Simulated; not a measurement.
# Li2Be2B2O6, PBE: a self-consistent calculation at fixed positions

Program: an electronic-structure code (development build), plane waves with its own PAW datasets. The cell is strained, with displaced atoms. It was generated, and needn't be a real material.

## Input

Lengths are in Å, energies in eV and positions fractional. Keys for the starting density, mixing and convergence are left out.

```yaml
crystal:
  lattice:
    - [4.689825, 0.077275, -0.003825]
    - [2.370191, 4.249986, 0.031853]
    - [1.865937, 1.607661, 5.408375]
  atoms:
    - { symbol: Li, position: [0.754323, 0.125179, 0.170983] }
    - { symbol: Li, position: [0.270265, 0.881461, 0.829906] }
    - { symbol: Be, position: [0.365058, 0.712491, 0.349903] }
    - { symbol: Be, position: [0.655472, 0.284292, 0.652262] }
    - { symbol: B, position: [0.062717, 0.408325, 0.276498] }
    - { symbol: B, position: [0.921696, 0.616211, 0.731859] }
    - { symbol: O, position: [0.146979, 0.683441, 0.209436] }
    - { symbol: O, position: [0.89356, 0.301879, 0.7946] }
    - { symbol: O, position: [0.31623, 0.098148, 0.248922] }
    - { symbol: O, position: [0.668026, 0.9192, 0.728039] }
    - { symbol: O, position: [0.250286, 0.578447, 0.668321] }
    - { symbol: O, position: [0.738101, 0.434777, 0.325956] }
kpoints:
  mp_grid: { grid: [5, 5, 4], shift: [0.5, 0.0, 0.0] }
magnetization:
  spin_polarized: false
scf:
  occupations: { method: gaussian, width: 0.0176 }
  lower_state_search: "off"
hamiltonian:
  pseudopotentials: { kind: paw }
  xc: pbe
basis:
  ecutwfc: 420
```

## Result

- Free energy: -4325.8893 eV per cell, -360.4908 eV per atom (its zero depends on the PAW datasets)
- Energy extrapolated to zero smearing: -4325.8893 eV per cell
- Valence electrons: 52
- k-points at the start of the run: 51
- Spin: not polarised

Electrons near each atom are the smooth valence density's integral over a sphere (radii in Å: Li 1.40, Be 1.31, B 1.15, O 0.95). The spheres may overlap, only waves up to 11 Å⁻¹ are summed, and the values aren't ionic charges.

| Atom | Electrons |
|---|---|
| Li 1 | 3.34 |
| Li 2 | 3.65 |
| Be 3 | 4.48 |
| Be 4 | 3.87 |
| B 5 | 4.77 |
| B 6 | 4.94 |
| O 7 | 5.89 |
| O 8 | 5.85 |
| O 9 | 5.88 |
| O 10 | 5.95 |
| O 11 | 5.95 |
| O 12 | 5.97 |

Long-wave Fourier components of the smooth valence density, as its integral over the cell times exp(-iG·r), in electrons:

| h k l | d, Å | Re | Im |
|---|---|---|---|
| 0 0 1 | 5.397 | -2.77 | -0.19 |
| 0 1 0 | 4.033 | -4.13 | -0.14 |
| 1 0 0 | 4.012 | 3.81 | -1.02 |
| 1 1 1 | 3.944 | -2.38 | -1.74 |
| 0 1 1 | 3.796 | 1.48 | 0.30 |
| 1 1 0 | 3.772 | 1.38 | -0.58 |
| 1 0 1 | 3.480 | -3.10 | -0.12 |
| 1 0 -1 | 3.010 | 6.74 | -1.00 |
| 0 1 -1 | 2.860 | 6.99 | -1.66 |
| 1 1 2 | 2.806 | 16.2 | 0.88 |
| 0 0 2 | 2.699 | -24.3 | -1.07 |
| 1 1 -1 | 2.627 | 2.19 | 0.12 |
| 0 1 2 | 2.617 | 4.95 | -0.63 |
| 1 2 1 | 2.433 | 9.19 | -0.51 |

This state isn't known to be the ground state.
